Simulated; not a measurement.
# F6YCs2Na, r2SCAN: a self-consistent calculation at fixed positions

Program: an electronic-structure code (development build), plane waves with its own PAW datasets. The cell matches entry 1539464 of the Crystallography Open Database, at 1.033 times its volume per atom.

## Input

Lengths are in Å, energies in eV and positions fractional. Keys for the starting density, mixing and convergence are left out.

```yaml
crystal:
  lattice:
    - [0.0, 4.586431, 4.586431]
    - [4.586431, 0.0, 4.586431]
    - [4.586431, 4.586431, 0.0]
  atoms:
    - { symbol: F, position: [0.75, 0.25, 0.25] }
    - { symbol: F, position: [0.25, 0.75, 0.25] }
    - { symbol: F, position: [0.25, 0.75, 0.75] }
    - { symbol: F, position: [0.75, 0.25, 0.75] }
    - { symbol: F, position: [0.25, 0.25, 0.75] }
    - { symbol: F, position: [0.75, 0.75, 0.25] }
    - { symbol: "Y", position: [0.0, 0.0, 0.0] }
    - { symbol: Cs, position: [0.25, 0.25, 0.25] }
    - { symbol: Cs, position: [0.75, 0.75, 0.75] }
    - { symbol: Na, position: [0.5, 0.5, 0.5] }
kpoints:
  mp_grid: { grid: [4, 4, 4], shift: [0.0, 0.0, 0.0] }
magnetization:
  spin_polarized: false
scf:
  occupations: { method: fermi_dirac }
  lower_state_search: "off"
hamiltonian:
  pseudopotentials: { kind: paw }
  xc: r2scan
basis:
  ecutwfc: 500
```

## Result

- Free energy: -21596.8798 eV per cell, -2159.6880 eV per atom (its zero depends on the PAW datasets)
- Energy extrapolated to zero smearing: -21596.8798 eV per cell
- Valence electrons: 80
- k-points at the start of the run: 8
- Spin: not polarised

Electrons near each atom are the smooth valence density's integral over a sphere (radii in Å: F 0.96, Y 1.40, Cs 1.40, Na 1.40). The spheres may overlap, only waves up to 11 Å⁻¹ are summed, and the values aren't ionic charges.

| Atom | Electrons |
|---|---|
| F 1 | 6.72 |
| F 2 | 6.72 |
| F 3 | 6.72 |
| F 4 | 6.72 |
| F 5 | 6.72 |
| F 6 | 6.72 |
| Y 7 | 8.74 |
| Cs 8 | 6.69 |
| Cs 9 | 6.69 |
| Na 10 | 8.42 |

Long-wave Fourier components of the smooth valence density, as its integral over the cell times exp(-iG·r), in electrons:

| h k l | d, Å | Re | Im |
|---|---|---|---|
| 0 0 1 | 5.296 | 0.09 | 0.00 |
| 0 1 0 | 5.296 | 0.09 | 0.00 |
| 1 0 0 | 5.296 | 0.09 | 0.00 |
| 1 1 1 | 5.296 | 0.09 | 0.00 |
| 0 1 1 | 4.586 | 17.2 | 0.00 |
| 1 0 1 | 4.586 | 17.2 | 0.00 |
| 1 1 0 | 4.586 | 17.2 | 0.00 |
| 0 1 -1 | 3.243 | 7.86 | 0.00 |
| 1 0 -1 | 3.243 | 7.86 | 0.00 |
| 1 1 2 | 3.243 | 7.86 | 0.00 |
| 1 2 1 | 3.243 | 7.86 | 0.00 |
| 1 -1 0 | 3.243 | 7.86 | 0.00 |
| 2 1 1 | 3.243 | 7.86 | 0.00 |
| 0 1 2 | 2.766 | -1.68 | 0.00 |

This state isn't known to be the ground state.
